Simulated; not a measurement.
# Br2N2Hf2, r2SCAN: a self-consistent calculation at fixed positions

Program: an electronic-structure code (development build), plane waves with its own PAW datasets. The cell matches entry 1532008 of the Crystallography Open Database, at 1.038 times its volume per atom.

## Input

Lengths are in Å, energies in eV and positions fractional. Keys for the starting density, mixing and convergence are left out.

```yaml
crystal:
  lattice:
    - [4.167446, 0.0, 0.0]
    - [0.0, 3.604969, 0.0]
    - [0.0, 0.0, 8.750978]
  atoms:
    - { symbol: Br, position: [0.25, 0.25, 0.3393] }
    - { symbol: Br, position: [0.75, 0.75, 0.6607] }
    - { symbol: "N", position: [0.25, 0.25, 0.959] }
    - { symbol: "N", position: [0.75, 0.75, 0.041] }
    - { symbol: Hf, position: [0.25, 0.75, 0.1] }
    - { symbol: Hf, position: [0.75, 0.25, 0.9] }
kpoints:
  mp_grid: { grid: [4, 5, 2], shift: [0.0, 0.5, 0.0] }
magnetization:
  spin_polarized: false
scf:
  occupations: { method: methfessel_paxton, width: 0.2377 }
  lower_state_search: "off"
hamiltonian:
  pseudopotentials: { kind: paw }
  xc: r2scan
basis:
  ecutwfc: 500
```

## Result

- Free energy: -37832.8216 eV per cell, -6305.4703 eV per atom (its zero depends on the PAW datasets)
- Energy extrapolated to zero smearing: -37832.8216 eV per cell
- Valence electrons: 76
- k-points at the start of the run: 18
- Spin: not polarised

Electrons near each atom are the smooth valence density's integral over a sphere (radii in Å: Br 1.40, N 1.02, Hf 1.40). The spheres may overlap, only waves up to 11 Å⁻¹ are summed, and the values aren't ionic charges.

| Atom | Electrons |
|---|---|
| Br 1 | 6.14 |
| Br 2 | 6.14 |
| N 3 | 5.06 |
| N 4 | 5.06 |
| Hf 5 | 24.10 |
| Hf 6 | 24.10 |

Long-wave Fourier components of the smooth valence density, as its integral over the cell times exp(-iG·r), in electrons:

| h k l | d, Å | Re | Im |
|---|---|---|---|
| 0 0 1 | 8.751 | 42.1 | 0.00 |
| 0 0 2 | 4.375 | 16.5 | 0.00 |
| 1 0 1 | 3.763 | -27.7 | 0.00 |
| 1 0 -1 | 3.763 | 27.7 | 0.00 |
| 0 1 1 | 3.333 | 17.7 | 0.00 |
| 0 1 -1 | 3.333 | -17.7 | 0.00 |
| 1 0 2 | 3.018 | -24.5 | 0.00 |
| 1 0 -2 | 3.018 | 24.5 | 0.00 |
| 0 1 2 | 2.782 | 39.0 | 0.00 |
| 0 1 -2 | 2.782 | -39.0 | 0.00 |
| 1 1 0 | 2.726 | 21.2 | 0.00 |
| 1 -1 0 | 2.726 | -21.2 | 0.00 |
| 1 1 1 | 2.603 | 21.5 | 0.00 |
| 1 1 -1 | 2.603 | 21.5 | 0.00 |

This state isn't known to be the ground state.
